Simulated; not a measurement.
# YbSb, PBE: a self-consistent calculation at fixed positions

Program: an electronic-structure code (development build), plane waves with its own PAW datasets. The cell is a known structure type with other elements put in, then strained and with its atoms displaced. It was generated, and needn't be a real material.

## Input

Lengths are in Å, energies in eV and positions fractional. Keys for the starting density, mixing and convergence are left out.

```yaml
crystal:
  lattice:
    - [-0.014653, 3.025837, 3.035435]
    - [3.026585, -0.009521, 3.030304]
    - [3.021991, 3.016111, -0.004927]
  atoms:
    - { symbol: Yb, position: [0.978872, 0.006124, 0.009725] }
    - { symbol: Sb, position: [0.515603, 0.479375, 0.521543] }
kpoints:
  mp_grid: { grid: [5, 5, 5], shift: [0.0, 0.0, 0.0] }
magnetization:
  spin_polarized: true
scf:
  occupations: { method: fermi_dirac }
hamiltonian:
  pseudopotentials: { kind: paw }
  xc: pbe
basis:
  ecutwfc: 420
```

## Result

- Free energy: -20281.1164 eV per cell, -10140.5582 eV per atom (its zero depends on the PAW datasets)
- Energy extrapolated to zero smearing: -20281.0519 eV per cell
- Valence electrons: 39
- k-points at the start of the run: 63
- Spin: collinear, with every site's spin moment under 0.01 μB

Electrons near each atom are the smooth valence density's integral over a sphere (radii in Å: Yb 1.40, Sb 1.40). The spheres may overlap, only waves up to 11 Å⁻¹ are summed, and the values aren't ionic charges.

| Atom | Electrons |
|---|---|
| Yb 1 | 22.06 |
| Sb 2 | 13.31 |

Long-wave Fourier components of the smooth valence density, as its integral over the cell times exp(-iG·r), in electrons:

| h k l | d, Å | Re | Im |
|---|---|---|---|
| 1 0 0 | 3.511 | 7.65 | 3.36 |
| 0 1 0 | 3.503 | 7.83 | -2.00 |
| 0 0 1 | 3.496 | 7.81 | 0.27 |
| 1 1 1 | 3.489 | 7.80 | 1.64 |
| 1 1 0 | 3.035 | 25.4 | 1.84 |
| 0 1 1 | 3.032 | 25.4 | -1.69 |
| 1 0 1 | 3.026 | 25.1 | -0.90 |
| 1 0 -1 | 2.148 | 18.9 | 2.70 |
| 1 -1 0 | 2.148 | 18.8 | 0.75 |
| 2 1 1 | 2.143 | 18.8 | 0.84 |
| 0 1 -1 | 2.143 | 18.8 | 1.94 |
| 1 2 1 | 2.141 | 19.1 | 0.10 |
| 1 1 2 | 2.135 | 18.8 | -1.84 |
| 1 -1 -1 | 1.833 | 5.32 | 2.98 |

This state isn't known to be the ground state.
